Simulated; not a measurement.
# Ni2InLu, PBE: a self-consistent calculation at fixed positions

Program: an electronic-structure code (development build), plane waves with its own PAW datasets. The cell is a known structure type with other elements put in, then strained and with its atoms displaced. It was generated, and needn't be a real material.

## Input

Lengths are in Å, energies in eV and positions fractional. Keys for the starting density, mixing and convergence are left out.

```yaml
crystal:
  lattice:
    - [-0.128346, 3.223821, 3.120936]
    - [3.201703, -0.083759, 3.07635]
    - [3.239829, 3.217361, -0.121885]
  atoms:
    - { symbol: Ni, position: [0.282304, 0.229173, 0.250885] }
    - { symbol: Ni, position: [0.770239, 0.715102, 0.755717] }
    - { symbol: In, position: [0.966148, 0.999131, 0.019453] }
    - { symbol: Lu, position: [0.480491, 0.562767, 0.527488] }
kpoints:
  mp_grid: { grid: [5, 5, 5], shift: [0.0, 0.0, 0.5] }
magnetization:
  spin_polarized: false
scf:
  occupations: { method: fermi_dirac }
  lower_state_search: "off"
hamiltonian:
  pseudopotentials: { kind: paw }
  xc: pbe
basis:
  ecutwfc: 420
```

## Result

- Free energy: -32010.5506 eV per cell, -8002.6377 eV per atom (its zero depends on the PAW datasets)
- Energy extrapolated to zero smearing: -32010.5087 eV per cell
- Valence electrons: 74
- k-points at the start of the run: 63
- Spin: not polarised

Electrons near each atom are the smooth valence density's integral over a sphere (radii in Å: Ni 1.38, In 1.40, Lu 1.40). The spheres may overlap, only waves up to 11 Å⁻¹ are summed, and the values aren't ionic charges.

| Atom | Electrons |
|---|---|
| Ni 1 | 17.59 |
| Ni 2 | 17.63 |
| In 3 | 11.64 |
| Lu 4 | 23.15 |

Long-wave Fourier components of the smooth valence density, as its integral over the cell times exp(-iG·r), in electrons:

| h k l | d, Å | Re | Im |
|---|---|---|---|
| 1 0 0 | 3.801 | -11.5 | -0.28 |
| 0 0 1 | 3.795 | -9.66 | 2.22 |
| 0 1 0 | 3.732 | -10.1 | 7.23 |
| 1 1 1 | 3.606 | -6.39 | 8.97 |
| 0 1 1 | 3.281 | -4.73 | -15.1 |
| 1 0 1 | 3.261 | -1.79 | 5.09 |
| 1 1 0 | 3.156 | -3.11 | -3.33 |
| 1 -1 0 | 2.346 | 40.6 | 0.45 |
| 1 0 -1 | 2.336 | 42.6 | 2.71 |
| 0 1 -1 | 2.297 | 42.3 | 2.13 |
| 1 1 2 | 2.280 | 40.3 | -9.04 |
| 2 1 1 | 2.240 | 40.8 | -6.71 |
| 1 2 1 | 2.217 | 36.9 | -6.00 |
| 1 -1 -1 | 2.011 | -5.09 | -6.58 |

This state isn't known to be the ground state.
